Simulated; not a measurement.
# Se8Pd2As2Na2, a composed functional: a self-consistent calculation at fixed positions

Program: an electronic-structure code (development build), plane waves with its own PAW datasets. The cell is a known structure type with other elements put in, then strained and with its atoms displaced. It was generated, and needn't be a real material.

## Input

Lengths are in Å, energies in eV and positions fractional. Keys for the starting density, mixing and convergence are left out.

```yaml
crystal:
  lattice:
    - [-0.261922, 7.662996, 0.09197]
    - [7.897788, -0.261922, -0.045225]
    - [3.855781, 3.623569, -6.77602]
  atoms:
    - { symbol: Se, position: [0.269884, 0.526132, 0.741061] }
    - { symbol: Se, position: [0.495998, 0.004515, 0.722174] }
    - { symbol: Se, position: [0.018281, 0.825967, 0.70615] }
    - { symbol: Se, position: [0.80977, 0.302941, 0.687148] }
    - { symbol: Se, position: [0.194173, 0.723012, 0.294972] }
    - { symbol: Se, position: [0.013363, 0.208479, 0.326957] }
    - { symbol: Se, position: [0.461648, 0.963951, 0.275381] }
    - { symbol: Se, position: [0.690475, 0.505712, 0.302228] }
    - { symbol: Pd, position: [0.967136, 0.481051, 0.015771] }
    - { symbol: Pd, position: [0.515213, 0.031306, 0.005347] }
    - { symbol: As, position: [0.259214, 0.760084, 0.500458] }
    - { symbol: As, position: [0.751159, 0.210809, 0.500116] }
    - { symbol: Na, position: [0.252496, 0.219315, 0.539652] }
    - { symbol: Na, position: [0.749448, 0.743307, 0.485471] }
kpoints:
  mp_grid: { grid: [3, 3, 3], shift: [0.0, 0.0, 0.5] }
magnetization:
  spin_polarized: false
scf:
  occupations: { method: gaussian, width: 0.2206 }
  lower_state_search: "off"
hamiltonian:
  pseudopotentials: { kind: paw }
  xc: { exchange: { pbe: 0.31, rpbe: 0.69 }, correlation: pbe }
basis:
  ecutwfc: 420
```

## Result

- Free energy: -70432.8570 eV per cell, -5030.9184 eV per atom (its zero depends on the PAW datasets)
- Energy extrapolated to zero smearing: -70432.8485 eV per cell
- Valence electrons: 212
- k-points at the start of the run: 14
- Spin: not polarised

Electrons near each atom are the smooth valence density's integral over a sphere (radii in Å: Se 1.40, Pd 1.40, As 1.40, Na 1.40). The spheres may overlap, only waves up to 11 Å⁻¹ are summed, and the values aren't ionic charges.

| Atom | Electrons |
|---|---|
| Se 1 | 15.30 |
| Se 2 | 15.48 |
| Se 3 | 15.06 |
| Se 4 | 15.20 |
| Se 5 | 15.22 |
| Se 6 | 15.45 |
| Se 7 | 16.83 |
| Se 8 | 14.99 |
| Pd 9 | 17.14 |
| Pd 10 | 17.76 |
| As 11 | 15.92 |
| As 12 | 15.38 |
| Na 13 | 8.20 |
| Na 14 | 8.13 |

Long-wave Fourier components of the smooth valence density, as its integral over the cell times exp(-iG·r), in electrons:

| h k l | d, Å | Re | Im |
|---|---|---|---|
| 0 1 1 | 6.850 | -0.02 | 0.17 |
| 0 0 1 | 6.798 | -41.5 | 0.56 |
| 0 1 0 | 6.790 | 8.14 | 0.60 |
| 1 0 0 | 6.732 | 2.42 | -2.76 |
| 1 0 1 | 6.602 | -4.80 | 4.34 |
| 1 -1 0 | 5.684 | -82.8 | -3.48 |
| 1 1 1 | 5.314 | -87.6 | 11.5 |
| 1 -1 -1 | 4.413 | -7.71 | -0.81 |
| 1 -1 1 | 4.309 | -15.4 | -4.07 |
| 1 1 0 | 4.205 | -4.43 | -10.4 |
| 1 1 2 | 4.169 | -8.89 | 6.74 |
| 0 1 2 | 3.946 | -4.28 | -16.9 |
| 0 2 1 | 3.942 | 50.3 | 6.31 |
| 1 0 -1 | 3.938 | -8.15 | -1.45 |

This state isn't known to be the ground state.
